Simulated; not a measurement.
# Na5O5Pb, a composed functional: a self-consistent calculation at fixed positions

Program: an electronic-structure code (development build), plane waves with its own PAW datasets. The cell is a crystal's, with a point defect. It was generated, and needn't be a real material.

## Input

Lengths are in Å, energies in eV and positions fractional. Keys for the starting density, mixing and convergence are left out.

```yaml
crystal:
  lattice:
    - [-0.022401, 0.081291, 5.341993]
    - [3.792881, -3.780681, 2.598935]
    - [3.889421, 3.854819, -2.630071]
  atoms:
    - { symbol: Na, position: [0.289181, 0.978066, 0.588143] }
    - { symbol: Na, position: [0.285113, 0.412013, 0.011839] }
    - { symbol: Na, position: [0.691946, 0.002243, 0.409702] }
    - { symbol: Na, position: [0.717818, 0.574067, 0.00385] }
    - { symbol: O, position: [0.987442, 0.281022, 0.272618] }
    - { symbol: O, position: [0.240075, 0.760628, 0.275663] }
    - { symbol: O, position: [1.5e-05, 0.732107, 0.735798] }
    - { symbol: O, position: [0.740142, 0.261509, 0.719389] }
    - { symbol: O, position: [0.429586, 0.005782, 0.995124] }
    - { symbol: Na, position: [0.244781, 0.477895, 0.500958] }
    - { symbol: Pb, position: [0.04414, 0.008392, 0.992922] }
kpoints:
  mp_grid: { grid: [4, 4, 4], shift: [0.0, 0.5, 0.5] }
magnetization:
  spin_polarized: false
scf:
  occupations: { method: fermi_dirac, width: 0.0394 }
  lower_state_search: "off"
hamiltonian:
  pseudopotentials: { kind: paw }
  xc:
    exchange: { pbe: { weight: 1.0, kappa: 0.596, mu: 0.1973 } }
    correlation: pbe
basis:
  ecutwfc: 420
```

## Result

- Free energy: -22094.3642 eV per cell, -2008.5786 eV per atom (its zero depends on the PAW datasets)
- Energy extrapolated to zero smearing: -22094.3368 eV per cell
- Valence electrons: 89
- k-points at the start of the run: 32
- Spin: not polarised

Electrons near each atom are the smooth valence density's integral over a sphere (radii in Å: Na 1.40, O 0.95, Pb 1.40). The spheres may overlap, only waves up to 11 Å⁻¹ are summed, and the values aren't ionic charges.

| Atom | Electrons |
|---|---|
| Na 1 | 8.56 |
| Na 2 | 8.47 |
| Na 3 | 8.47 |
| Na 4 | 8.48 |
| O 5 | 5.56 |
| O 6 | 5.58 |
| O 7 | 5.57 |
| O 8 | 5.59 |
| O 9 | 5.66 |
| Na 10 | 8.61 |
| Pb 11 | 12.50 |

Long-wave Fourier components of the smooth valence density, as its integral over the cell times exp(-iG·r), in electrons:

| h k l | d, Å | Re | Im |
|---|---|---|---|
| 0 0 1 | 5.496 | 7.91 | -0.16 |
| 0 1 0 | 5.390 | 9.03 | -1.44 |
| 1 0 0 | 4.453 | 8.08 | -12.4 |
| 1 0 -1 | 4.402 | 6.50 | 2.27 |
| 1 1 0 | 4.367 | 4.82 | 1.38 |
| 1 1 -1 | 4.330 | 4.66 | -13.6 |
| 0 1 -1 | 3.857 | -2.45 | -1.28 |
| 0 1 1 | 3.841 | -3.91 | 0.16 |
| 1 0 1 | 2.943 | 0.29 | 3.00 |
| 1 -1 0 | 2.921 | -3.11 | 1.12 |
| 1 1 1 | 2.914 | -0.61 | -8.92 |
| 1 -1 -1 | 2.903 | 1.32 | -11.1 |
| 1 0 -2 | 2.899 | -1.32 | -11.4 |
| 1 1 -2 | 2.882 | -2.53 | 2.80 |

This state isn't known to be the ground state.
